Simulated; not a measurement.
# HoN, a composed functional: a self-consistent calculation at fixed positions

Program: an electronic-structure code (development build), plane waves with its own PAW datasets. The cell is a known structure type with other elements put in, then strained and with its atoms displaced. It was generated, and needn't be a real material.

## Input

Lengths are in Å, energies in eV and positions fractional. Keys for the starting density, mixing and convergence are left out.

```yaml
crystal:
  lattice:
    - [0.080572, 2.533714, 2.601618]
    - [2.384835, 0.071511, 2.610679]
    - [2.378767, 2.536707, 0.077579]
  atoms:
    - { symbol: Ho, position: [0.981909, 0.028247, 0.015818] }
    - { symbol: "N", position: [0.532853, 0.497748, 0.474553] }
kpoints:
  mp_grid: { grid: [6, 6, 6], shift: [0.0, 0.5, 0.0] }
magnetization:
  spin_polarized: true
scf:
  occupations: { method: fermi_dirac }
hamiltonian:
  pseudopotentials: { kind: paw }
  xc: { exchange: r2scan, correlation: pbesol }
basis:
  ecutwfc: 500
```

## Result

- Free energy: -11733.0502 eV per cell, -5866.5251 eV per atom (its zero depends on the PAW datasets)
- Energy extrapolated to zero smearing: -11733.0501 eV per cell
- Valence electrons: 26
- k-points at the start of the run: 108
- Spin: collinear
- Total spin moment of the cell: about 4.0 μB

Electrons near each atom are the smooth valence density's integral over a sphere (radii in Å: Ho 1.40, N 1.02). The spheres may overlap, only waves up to 11 Å⁻¹ are summed, and the values aren't ionic charges. The spin moments are the program's own, from other spheres that don't overlap.

| Atom | Electrons | Spin moment, μB |
|---|---|---|
| Ho 1 | 18.92 | 3.92 |
| N 2 | 4.90 | -0.03 |

Long-wave Fourier components of the smooth valence density, as its integral over the cell times exp(-iG·r), in electrons:

| h k l | d, Å | Re | Im |
|---|---|---|---|
| 1 1 1 | 2.933 | 9.55 | -2.04 |
| 0 1 0 | 2.823 | 9.30 | -2.32 |
| 0 0 1 | 2.816 | 9.47 | -1.81 |
| 1 0 0 | 2.804 | 9.45 | 2.14 |
| 1 1 0 | 2.565 | 15.0 | -1.36 |
| 1 0 1 | 2.498 | 14.7 | 0.02 |
| 0 1 1 | 2.340 | 13.2 | -2.48 |
| 2 1 1 | 1.814 | 9.73 | -0.79 |
| 0 1 -1 | 1.767 | 9.33 | -0.83 |
| 1 2 1 | 1.759 | 8.83 | -2.59 |
| 1 1 2 | 1.734 | 8.77 | -1.75 |
| 1 0 -1 | 1.700 | 8.48 | 1.03 |
| 1 -1 0 | 1.683 | 8.24 | 1.76 |
| 2 2 1 | 1.561 | 5.18 | -1.19 |

This state isn't known to be the ground state. An open f shell has many self-consistent states, and a run often ends in a higher one.
